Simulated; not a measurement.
# S4Ta4Al4, PBE: a self-consistent calculation at fixed positions

Program: an electronic-structure code (development build), plane waves with its own PAW datasets. The cell is a known structure type with other elements put in, then strained and with its atoms displaced. It was generated, and needn't be a real material.

## Input

Lengths are in Å, energies in eV and positions fractional. Keys for the starting density, mixing and convergence are left out.

```yaml
crystal:
  lattice:
    - [6.648554, 0.002425, -0.036826]
    - [0.001427, 3.895989, 0.030618]
    - [-0.042217, 0.059635, 7.644304]
  atoms:
    - { symbol: S, position: [0.783251, 0.222014, 0.658775] }
    - { symbol: S, position: [0.727877, 0.711161, 0.13313] }
    - { symbol: S, position: [0.245107, 0.267238, 0.8586] }
    - { symbol: S, position: [0.195118, 0.771844, 0.370075] }
    - { symbol: Ta, position: [0.023421, 0.240243, 0.176867] }
    - { symbol: Ta, position: [0.448643, 0.765608, 0.67397] }
    - { symbol: Ta, position: [0.529516, 0.224505, 0.327514] }
    - { symbol: Ta, position: [0.978486, 0.738286, 0.832114] }
    - { symbol: Al, position: [0.15272, 0.274625, 0.589612] }
    - { symbol: Al, position: [0.362639, 0.753206, 0.030734] }
    - { symbol: Al, position: [0.652304, 0.248652, 0.93281] }
    - { symbol: Al, position: [0.87886, 0.723121, 0.410198] }
kpoints:
  mp_grid: { grid: [3, 5, 3], shift: [0.5, 0.5, 0.0] }
magnetization:
  spin_polarized: false
scf:
  occupations: { method: fermi_dirac }
  lower_state_search: "off"
hamiltonian:
  pseudopotentials: { kind: paw }
  xc: pbe
basis:
  ecutwfc: 420
```

## Result

- Free energy: -45483.4781 eV per cell, -3790.2898 eV per atom (its zero depends on the PAW datasets)
- Energy extrapolated to zero smearing: -45483.3288 eV per cell
- Valence electrons: 88
- k-points at the start of the run: 23
- Spin: not polarised

Electrons near each atom are the smooth valence density's integral over a sphere (radii in Å: S 1.32, Ta 1.40, Al 1.40). The spheres may overlap, only waves up to 11 Å⁻¹ are summed, and the values aren't ionic charges.

| Atom | Electrons |
|---|---|
| S 1 | 5.50 |
| S 2 | 5.58 |
| S 3 | 5.74 |
| S 4 | 5.60 |
| Ta 5 | 11.06 |
| Ta 6 | 11.03 |
| Ta 7 | 10.88 |
| Ta 8 | 11.13 |
| Al 9 | 2.58 |
| Al 10 | 2.28 |
| Al 11 | 2.38 |
| Al 12 | 2.55 |

Long-wave Fourier components of the smooth valence density, as its integral over the cell times exp(-iG·r), in electrons:

| h k l | d, Å | Re | Im |
|---|---|---|---|
| 0 0 1 | 7.643 | 0.98 | 1.03 |
| 1 0 0 | 6.648 | 2.91 | -1.65 |
| 1 0 -1 | 5.044 | 9.84 | 1.53 |
| 1 0 1 | 4.989 | 14.9 | 1.34 |
| 0 1 0 | 3.896 | 1.60 | 0.04 |
| 0 0 2 | 3.822 | -18.8 | 1.31 |
| 0 1 1 | 3.493 | -17.9 | -0.79 |
| 0 1 -1 | 3.449 | 13.7 | 0.95 |
| 1 1 0 | 3.362 | -0.28 | -0.26 |
| 1 -1 0 | 3.360 | -3.36 | -0.57 |
| 1 0 -2 | 3.329 | -5.68 | -1.28 |
| 2 0 0 | 3.324 | 15.2 | -0.03 |
| 1 0 2 | 3.297 | 4.11 | 0.98 |
| 1 -1 -1 | 3.098 | 10.1 | 1.93 |

This state isn't known to be the ground state.
